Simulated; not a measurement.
# La3Br3Ga, PBE: a self-consistent calculation at fixed positions

Program: an electronic-structure code (development build), plane waves with its own PAW datasets. The cell is a slab in vacuum. It was generated, and needn't be a real material.

## Input

Lengths are in Å, energies in eV and positions fractional. Keys for the starting density, mixing and convergence are left out.

```yaml
crystal:
  lattice:
    - [6.068452, 0.0, 0.0]
    - [-0.040056, 6.159677, 0.0]
    - [0.0, 0.0, 18.014381]
  atoms:
    - { symbol: La, position: [0.035626, 0.514747, 0.251696] }
    - { symbol: La, position: [0.513658, 0.007632, 0.266573] }
    - { symbol: La, position: [0.475031, 0.512549, 0.086275] }
    - { symbol: Br, position: [0.013318, 0.525231, 0.102008] }
    - { symbol: Br, position: [0.030372, 0.036075, 0.2761] }
    - { symbol: Br, position: [0.520515, 0.99726, 0.054064] }
    - { symbol: Ga, position: [0.50098, 0.546978, 0.265502] }
kpoints:
  mp_grid: { grid: [3, 3, 1], shift: [0.5, 0.0, 0.0] }
magnetization:
  spin_polarized: false
scf:
  occupations: { method: fermi_dirac }
  lower_state_search: "off"
hamiltonian:
  pseudopotentials: { kind: paw }
  xc: pbe
basis:
  ecutwfc: 420
```

## Result

- Free energy: -30889.7247 eV per cell, -4412.8178 eV per atom (its zero depends on the PAW datasets)
- Energy extrapolated to zero smearing: -30889.6339 eV per cell
- Valence electrons: 67
- k-points at the start of the run: 5
- Spin: not polarised

Electrons near each atom are the smooth valence density's integral over a sphere (radii in Å: La 1.40, Br 1.40, Ga 1.40). The spheres may overlap, only waves up to 11 Å⁻¹ are summed, and the values aren't ionic charges.

| Atom | Electrons |
|---|---|
| La 1 | 8.27 |
| La 2 | 8.20 |
| La 3 | 8.19 |
| Br 4 | 6.21 |
| Br 5 | 6.15 |
| Br 6 | 6.06 |
| Ga 7 | 12.05 |

Long-wave Fourier components of the smooth valence density, as its integral over the cell times exp(-iG·r), in electrons:

| h k l | d, Å | Re | Im |
|---|---|---|---|
| 0 0 1 | 18.014 | 17.5 | -52.6 |
| 0 0 2 | 9.007 | -26.1 | -12.0 |
| 0 1 0 | 6.160 | -14.0 | 4.28 |
| 1 0 0 | 6.068 | -14.7 | -3.16 |
| 0 0 3 | 6.005 | 9.17 | 14.2 |
| 0 1 1 | 5.828 | -2.76 | 12.9 |
| 0 1 -1 | 5.828 | -9.71 | -10.4 |
| 1 0 1 | 5.751 | -9.17 | 8.56 |
| 1 0 -1 | 5.751 | -3.61 | -9.84 |
| 0 1 2 | 5.085 | 6.71 | 7.00 |
| 0 1 -2 | 5.085 | 4.47 | -10.9 |
| 1 0 2 | 5.033 | -0.11 | 4.48 |
| 1 0 -2 | 5.033 | 1.54 | -0.93 |
| 0 0 4 | 4.504 | 20.1 | -22.6 |

This state isn't known to be the ground state.
